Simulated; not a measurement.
# Cu4Ge2S6, PBE with spin-orbit coupling: a self-consistent calculation at fixed positions

Program: an electronic-structure code (development build), plane waves with its own PAW datasets. The cell is a known structure type with other elements put in, at an estimated volume. It was generated, and needn't be a real material.

## Input

Lengths are in Å, energies in eV and positions fractional. Keys for the starting density, mixing and convergence are left out.

```yaml
crystal:
  lattice:
    - [6.528352, 0.0, 0.0]
    - [3.264176, -5.719239, 0.0]
    - [2.072838, 0.0, -6.190744]
  atoms:
    - { symbol: Cu, position: [0.91333, 0.17314, 0.50006] }
    - { symbol: Cu, position: [0.08647, 0.82686, 6.0e-05] }
    - { symbol: Cu, position: [0.26812, 0.49354, 0.49537] }
    - { symbol: Cu, position: [0.76166, 0.50646, 0.99537] }
    - { symbol: Ge, position: [0.61403, 0.82826, 0.47698] }
    - { symbol: Ge, position: [0.44229, 0.17174, 0.97698] }
    - { symbol: S, position: [0.3054, 0.1622, 0.35999] }
    - { symbol: S, position: [0.4676, 0.8378, 0.85999] }
    - { symbol: S, position: [0.63438, 0.50884, 0.36828] }
    - { symbol: S, position: [0.14322, 0.49116, 0.86828] }
    - { symbol: S, position: [0.9764, 0.8315, 0.37532] }
    - { symbol: S, position: [0.8079, 0.1685, 0.87532] }
kpoints:
  mp_grid: { grid: [4, 3, 3], shift: [0.0, 0.0, 0.5] }
magnetization:
  noncollinear: true
  spin_orbit: true
scf:
  occupations: { method: cold, width: 0.0194 }
hamiltonian:
  pseudopotentials: { kind: paw_fr }
  xc: pbe
basis:
  ecutwfc: 420
```

## Result

- Free energy: -40508.6190 eV per cell, -3375.7182 eV per atom (its zero depends on the PAW datasets)
- Energy extrapolated to zero smearing: -40508.6190 eV per cell
- Valence electrons: 140
- k-points at the start of the run: 19
- Spin: spinor wavefunctions, with every site's spin moment under 0.01 μB

Electrons near each atom are the smooth valence density's integral over a sphere (radii in Å: Cu 1.40, Ge 1.40, S 1.32). The spheres may overlap, only waves up to 11 Å⁻¹ are summed, and the values aren't ionic charges.

| Atom | Electrons |
|---|---|
| Cu 1 | 18.68 |
| Cu 2 | 18.68 |
| Cu 3 | 18.71 |
| Cu 4 | 18.71 |
| Ge 5 | 13.13 |
| Ge 6 | 13.13 |
| S 7 | 5.37 |
| S 8 | 5.37 |
| S 9 | 5.45 |
| S 10 | 5.45 |
| S 11 | 5.44 |
| S 12 | 5.44 |

Long-wave Fourier components of the smooth valence density, as its integral over the cell times exp(-iG·r), in electrons:

| h k l | d, Å | Re | Im |
|---|---|---|---|
| 0 1 0 | 5.719 | -7.07 | 0.00 |
| 1 0 0 | 5.444 | 8.55 | 3.36 |
| 1 1 0 | 5.444 | 8.56 | 3.36 |
| 1 0 1 | 4.808 | 1.94 | 4.25 |
| 1 1 1 | 4.808 | -1.94 | -4.25 |
| 0 1 1 | 4.201 | 2.87 | 9.95 |
| 0 1 -1 | 4.201 | -2.87 | 9.95 |
| 1 0 -1 | 3.618 | 0.46 | 4.59 |
| 1 1 -1 | 3.618 | -0.46 | -4.59 |
| 1 2 0 | 3.247 | 1.06 | -0.22 |
| 1 -1 0 | 3.247 | 1.06 | -0.22 |
| 0 0 2 | 3.095 | 76.2 | 23.6 |
| 2 1 0 | 3.095 | 79.7 | 4.05 |
| 1 2 1 | 3.095 | 18.9 | 77.6 |

This state isn't known to be the ground state.
